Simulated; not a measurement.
# PdP6Pt, PBE: a self-consistent calculation at fixed positions

Program: an electronic-structure code (development build), plane waves with its own PAW datasets. The cell is a crystal's, with a point defect. It was generated, and needn't be a real material.

## Input

Lengths are in Å, energies in eV and positions fractional. Keys for the starting density, mixing and convergence are left out.

```yaml
crystal:
  lattice:
    - [5.838591, -0.060211, 0.049656]
    - [-2.97144, 4.80078, -0.121111]
    - [0.081797, -3.285754, 5.54617]
  atoms:
    - { symbol: Pd, position: [0.985448, 0.998279, 0.997284] }
    - { symbol: P, position: [0.498191, 0.011526, 0.495244] }
    - { symbol: P, position: [0.274077, 0.157138, 0.738934] }
    - { symbol: P, position: [0.56507, 0.839027, 0.739331] }
    - { symbol: P, position: [0.88737, 0.456381, 0.740607] }
    - { symbol: P, position: [0.725106, 0.820792, 0.257454] }
    - { symbol: P, position: [0.426423, 0.153433, 0.275996] }
    - { symbol: Pt, position: [0.118561, 0.532051, 0.256274] }
kpoints:
  mp_grid: { grid: [4, 5, 4], shift: [0.0, 0.5, 0.5] }
magnetization:
  spin_polarized: false
scf:
  occupations: { method: fermi_dirac }
  lower_state_search: "off"
hamiltonian:
  pseudopotentials: { kind: paw }
  xc: pbe
basis:
  ecutwfc: 420
```

## Result

- Free energy: -24023.4092 eV per cell, -3002.9262 eV per atom (its zero depends on the PAW datasets)
- Energy extrapolated to zero smearing: -24023.3216 eV per cell
- Valence electrons: 66
- k-points at the start of the run: 40
- Spin: not polarised

Electrons near each atom are the smooth valence density's integral over a sphere (radii in Å: Pd 1.40, P 1.39, Pt 1.40). The spheres may overlap, only waves up to 11 Å⁻¹ are summed, and the values aren't ionic charges.

| Atom | Electrons |
|---|---|
| Pd 1 | 17.64 |
| P 2 | 6.09 |
| P 3 | 4.32 |
| P 4 | 4.18 |
| P 5 | 4.41 |
| P 6 | 4.24 |
| P 7 | 4.38 |
| Pt 8 | 17.12 |

Long-wave Fourier components of the smooth valence density, as its integral over the cell times exp(-iG·r), in electrons:

| h k l | d, Å | Re | Im |
|---|---|---|---|
| 0 0 1 | 5.478 | 9.85 | -11.5 |
| 1 -1 0 | 4.759 | 0.34 | 6.75 |
| 1 0 0 | 4.716 | 17.8 | -6.58 |
| 0 1 -1 | 4.627 | 7.73 | -10.8 |
| 1 -1 1 | 4.355 | 24.1 | 10.8 |
| 1 0 -1 | 4.241 | 25.2 | 9.41 |
| 0 1 0 | 4.055 | 6.60 | 2.14 |
| 0 1 -2 | 3.174 | 23.0 | -2.04 |
| 1 0 1 | 3.147 | 7.09 | -5.14 |
| 1 -1 -1 | 3.128 | 8.98 | -6.90 |
| 2 -1 0 | 2.918 | 6.13 | 11.0 |
| 1 -2 1 | 2.816 | 4.98 | -6.48 |
| 1 -1 2 | 2.796 | 17.4 | -4.14 |
| 1 1 -1 | 2.767 | 1.25 | -4.71 |

This state isn't known to be the ground state.
